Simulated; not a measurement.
# AuZn2Ag, PBEsol: a self-consistent calculation at fixed positions

Program: an electronic-structure code (development build), plane waves with its own PAW datasets. The cell is a known structure type with other elements put in, at an estimated volume. It was generated, and needn't be a real material.

## Input

Lengths are in Å, energies in eV and positions fractional. Keys for the starting density, mixing and convergence are left out.

```yaml
crystal:
  lattice:
    - [0.0, 3.119057, 3.119057]
    - [3.119057, 0.0, 3.119057]
    - [3.119057, 3.119057, 0.0]
  atoms:
    - { symbol: Au, position: [0.0, 0.0, 0.0] }
    - { symbol: Zn, position: [0.25, 0.25, 0.25] }
    - { symbol: Zn, position: [0.75, 0.75, 0.75] }
    - { symbol: Ag, position: [0.5, 0.5, 0.5] }
kpoints:
  mp_grid: { grid: [5, 5, 5], shift: [0.0, 0.0, 0.0] }
magnetization:
  spin_polarized: false
scf:
  occupations: { method: fermi_dirac, width: 0.0912 }
  lower_state_search: "off"
hamiltonian:
  pseudopotentials: { kind: paw }
  xc: pbesol
basis:
  ecutwfc: 420
```

## Result

- Free energy: -27091.8526 eV per cell, -6772.9631 eV per atom (its zero depends on the PAW datasets)
- Energy extrapolated to zero smearing: -27091.8353 eV per cell
- Valence electrons: 62
- k-points at the start of the run: 10
- Spin: not polarised

Electrons near each atom are the smooth valence density's integral over a sphere (radii in Å: Au 1.40, Zn 1.40, Ag 1.40). The spheres may overlap, only waves up to 11 Å⁻¹ are summed, and the values aren't ionic charges.

| Atom | Electrons |
|---|---|
| Au 1 | 17.87 |
| Zn 2 | 11.40 |
| Zn 3 | 11.40 |
| Ag 4 | 18.12 |

Long-wave Fourier components of the smooth valence density, as its integral over the cell times exp(-iG·r), in electrons:

| h k l | d, Å | Re | Im |
|---|---|---|---|
| 0 0 1 | 3.602 | -0.70 | 0.00 |
| 0 1 0 | 3.602 | -0.70 | 0.00 |
| 1 0 0 | 3.602 | -0.70 | 0.00 |
| 1 1 1 | 3.602 | -0.70 | 0.00 |
| 0 1 1 | 3.119 | 7.86 | 0.00 |
| 1 0 1 | 3.119 | 7.86 | 0.00 |
| 1 1 0 | 3.119 | 7.86 | 0.00 |
| 0 1 -1 | 2.205 | 31.3 | 0.00 |
| 1 0 -1 | 2.205 | 31.3 | 0.00 |
| 1 1 2 | 2.205 | 31.3 | 0.00 |
| 1 2 1 | 2.205 | 31.3 | 0.00 |
| 1 -1 0 | 2.205 | 31.3 | 0.00 |
| 2 1 1 | 2.205 | 31.3 | 0.00 |
| 0 1 2 | 1.881 | -1.35 | 0.00 |

This state isn't known to be the ground state.
